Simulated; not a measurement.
# NaF6P, a composed functional: a self-consistent calculation at fixed positions

Program: an electronic-structure code (development build), plane waves with its own PAW datasets. The cell matches entry 1521416 of the Crystallography Open Database, at 1.038 times its volume per atom.

## Input

Lengths are in Å, energies in eV and positions fractional. Keys for the starting density, mixing and convergence are left out.

```yaml
crystal:
  lattice:
    - [0.0, 3.85441215, 3.85441215]
    - [3.85441215, 0.0, 3.85441215]
    - [3.85441215, 3.85441215, 0.0]
  atoms:
    - { symbol: Na, position: [0.5, 0.5, 0.5] }
    - { symbol: F, position: [0.7971, 0.2029, 0.2029] }
    - { symbol: F, position: [0.2029, 0.7971, 0.2029] }
    - { symbol: F, position: [0.2029, 0.7971, 0.7971] }
    - { symbol: F, position: [0.7971, 0.2029, 0.7971] }
    - { symbol: F, position: [0.2029, 0.2029, 0.7971] }
    - { symbol: F, position: [0.7971, 0.7971, 0.2029] }
    - { symbol: P, position: [0.0, 0.0, 0.0] }
kpoints:
  mp_grid: { grid: [4, 4, 4], shift: [0.0, 0.0, 0.0] }
magnetization:
  spin_polarized: false
scf:
  occupations: { method: fermi_dirac }
  lower_state_search: "off"
hamiltonian:
  pseudopotentials: { kind: paw }
  xc: { exchange: r2scan, correlation: pbesol }
basis:
  ecutwfc: 500
```

## Result

- Free energy: -7125.8996 eV per cell, -890.7375 eV per atom (its zero depends on the PAW datasets)
- Energy extrapolated to zero smearing: -7125.8996 eV per cell
- Valence electrons: 56
- k-points at the start of the run: 8
- Spin: not polarised

Electrons near each atom are the smooth valence density's integral over a sphere (radii in Å: Na 1.40, F 0.96, P 1.39). The spheres may overlap, only waves up to 11 Å⁻¹ are summed, and the values aren't ionic charges.

| Atom | Electrons |
|---|---|
| Na 1 | 8.31 |
| F 2 | 6.94 |
| F 3 | 6.94 |
| F 4 | 6.94 |
| F 5 | 6.94 |
| F 6 | 6.94 |
| F 7 | 6.94 |
| P 8 | 12.68 |

Long-wave Fourier components of the smooth valence density, as its integral over the cell times exp(-iG·r), in electrons:

| h k l | d, Å | Re | Im |
|---|---|---|---|
| 0 1 0 | 4.451 | 6.16 | 0.00 |
| 1 0 0 | 4.451 | 6.16 | 0.00 |
| 1 1 1 | 4.451 | 6.16 | 0.00 |
| 0 0 1 | 4.451 | 6.16 | 0.00 |
| 0 1 1 | 3.854 | 23.6 | 0.00 |
| 1 0 1 | 3.854 | 23.6 | 0.00 |
| 1 1 0 | 3.854 | 23.6 | 0.00 |
| 0 1 -1 | 2.725 | 0.59 | 0.00 |
| 1 0 -1 | 2.725 | 0.59 | 0.00 |
| 1 1 2 | 2.725 | 0.59 | 0.00 |
| 1 2 1 | 2.725 | 0.59 | 0.00 |
| 1 -1 0 | 2.725 | 0.59 | 0.00 |
| 2 1 1 | 2.725 | 0.59 | 0.00 |
| 0 1 2 | 2.324 | -7.05 | 0.00 |

This state isn't known to be the ground state.
